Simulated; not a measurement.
# Ga2Ca2, a composed functional: a self-consistent calculation at fixed positions

Program: an electronic-structure code (development build), plane waves with its own PAW datasets. The cell is a known structure type with other elements put in, at an estimated volume, with no exact symmetry. It was generated, and needn't be a real material.

## Input

Lengths are in Å, energies in eV and positions fractional. Keys for the starting density, mixing and convergence are left out.

```yaml
crystal:
  lattice:
    - [4.565236, -0.05115242, -0.0425772]
    - [2.34275312, -5.39331492, 0.01525048]
    - [0.03728481, 0.02721812, -4.05474801]
  atoms:
    - { symbol: Ga, position: [0.34336, 0.2107, 0.788777] }
    - { symbol: Ga, position: [0.522119, 0.877166, 0.239177] }
    - { symbol: Ca, position: [0.127113, 0.741008, 0.722631] }
    - { symbol: Ca, position: [0.831892, 0.298973, 0.301072] }
kpoints:
  mp_grid: { grid: [4, 4, 5], shift: [0.5, 0.5, 0.0] }
magnetization:
  spin_polarized: false
scf:
  occupations: { method: fermi_dirac, width: 0.0123 }
  lower_state_search: "off"
hamiltonian:
  pseudopotentials: { kind: paw }
  xc: { exchange: { rpbe: 0.8, pbe: 0.2 }, correlation: pbe }
basis:
  ecutwfc: 420
```

## Result

- Free energy: -11217.0046 eV per cell, -2804.2511 eV per atom (its zero depends on the PAW datasets)
- Energy extrapolated to zero smearing: -11217.0040 eV per cell
- Valence electrons: 46
- k-points at the start of the run: 40
- Spin: not polarised

Electrons near each atom are the smooth valence density's integral over a sphere (radii in Å: Ga 1.40, Ca 1.40). The spheres may overlap, only waves up to 11 Å⁻¹ are summed, and the values aren't ionic charges.

| Atom | Electrons |
|---|---|
| Ga 1 | 12.05 |
| Ga 2 | 12.01 |
| Ca 3 | 8.45 |
| Ca 4 | 8.48 |

Long-wave Fourier components of the smooth valence density, as its integral over the cell times exp(-iG·r), in electrons:

| h k l | d, Å | Re | Im |
|---|---|---|---|
| 0 1 0 | 5.366 | 8.13 | -2.76 |
| 1 1 0 | 4.234 | -9.00 | -2.74 |
| 1 0 0 | 4.166 | -7.95 | -6.29 |
| 0 0 1 | 4.054 | -0.09 | -0.03 |
| 0 1 -1 | 3.256 | -2.69 | 2.18 |
| 0 1 1 | 3.213 | 6.00 | -4.17 |
| 1 1 1 | 2.946 | -20.4 | 0.04 |
| 1 0 1 | 2.939 | 13.6 | 2.74 |
| 1 1 -1 | 2.911 | 11.6 | 1.84 |
| 1 0 -1 | 2.873 | -19.9 | -7.71 |
| 1 2 0 | 2.847 | -9.53 | 1.16 |
| 1 -1 0 | 2.785 | -8.53 | -1.92 |
| 0 2 0 | 2.683 | -16.5 | 6.88 |
| 1 2 1 | 2.331 | -17.6 | 3.83 |

This state isn't known to be the ground state.
